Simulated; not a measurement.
# Ge3Yb3Ag3, a composed functional: a self-consistent calculation at fixed positions

Program: an electronic-structure code (development build), plane waves with its own PAW datasets. The cell is strained, with displaced atoms. It was generated, and needn't be a real material.

## Input

Lengths are in Å, energies in eV and positions fractional. Keys for the starting density, mixing and convergence are left out.

```yaml
crystal:
  lattice:
    - [6.930884, -0.044522, 0.07061]
    - [-3.503999, 6.03612, -0.008502]
    - [0.041437, 0.018163, 4.048799]
  atoms:
    - { symbol: Ge, position: [0.999305, 0.000736, 0.028357] }
    - { symbol: Yb, position: [0.573811, 0.01452, 0.040236] }
    - { symbol: Yb, position: [0.416663, 0.417286, 0.982163] }
    - { symbol: Yb, position: [0.989629, 0.564886, 0.986941] }
    - { symbol: Ge, position: [0.324703, 0.673892, 0.463539] }
    - { symbol: Ge, position: [0.628668, 0.31355, 0.501736] }
    - { symbol: Ag, position: [0.253782, 0.003531, 0.485164] }
    - { symbol: Ag, position: [0.743566, 0.74141, 0.484479] }
    - { symbol: Ag, position: [0.983365, 0.235491, 0.471967] }
kpoints:
  mp_grid: { grid: [3, 3, 5], shift: [0.5, 0.5, 0.5] }
magnetization:
  spin_polarized: false
scf:
  occupations: { method: fermi_dirac, width: 0.1316 }
  lower_state_search: "off"
hamiltonian:
  pseudopotentials: { kind: paw }
  xc:
    exchange: { pbe: { weight: 1.0, kappa: 0.734, mu: 0.1137 } }
    correlation: pbesol
basis:
  ecutwfc: 420
```

## Result

- Free energy: -76275.5965 eV per cell, -8475.0663 eV per atom (its zero depends on the PAW datasets)
- Energy extrapolated to zero smearing: -76275.2255 eV per cell
- Valence electrons: 171
- k-points at the start of the run: 23
- Spin: not polarised

Electrons near each atom are the smooth valence density's integral over a sphere (radii in Å: Ge 1.40, Yb 1.40, Ag 1.40). The spheres may overlap, only waves up to 11 Å⁻¹ are summed, and the values aren't ionic charges.

| Atom | Electrons |
|---|---|
| Ge 1 | 13.16 |
| Yb 2 | 22.21 |
| Yb 3 | 22.17 |
| Yb 4 | 22.10 |
| Ge 5 | 13.17 |
| Ge 6 | 13.35 |
| Ag 7 | 18.39 |
| Ag 8 | 18.27 |
| Ag 9 | 18.26 |

Long-wave Fourier components of the smooth valence density, as its integral over the cell times exp(-iG·r), in electrons:

| h k l | d, Å | Re | Im |
|---|---|---|---|
| 1 -1 0 | 6.038 | -0.68 | -3.32 |
| 0 1 0 | 6.013 | 2.55 | -4.92 |
| 1 0 0 | 5.971 | -2.40 | -0.03 |
| 0 0 1 | 4.048 | 0.60 | -11.0 |
| 1 -2 0 | 3.490 | -4.27 | 2.34 |
| 2 -1 0 | 3.465 | -3.76 | 2.16 |
| 1 1 0 | 3.451 | -3.77 | 5.78 |
| 1 0 1 | 3.386 | -2.46 | 0.68 |
| 1 -1 1 | 3.383 | -1.73 | 3.02 |
| 0 1 1 | 3.372 | -8.35 | -12.2 |
| 0 1 -1 | 3.344 | -10.5 | 6.97 |
| 1 -1 -1 | 3.342 | -12.4 | -2.98 |
| 1 0 -1 | 3.317 | -4.35 | -0.39 |
| 2 -2 0 | 3.019 | 25.4 | -0.29 |

This state isn't known to be the ground state.
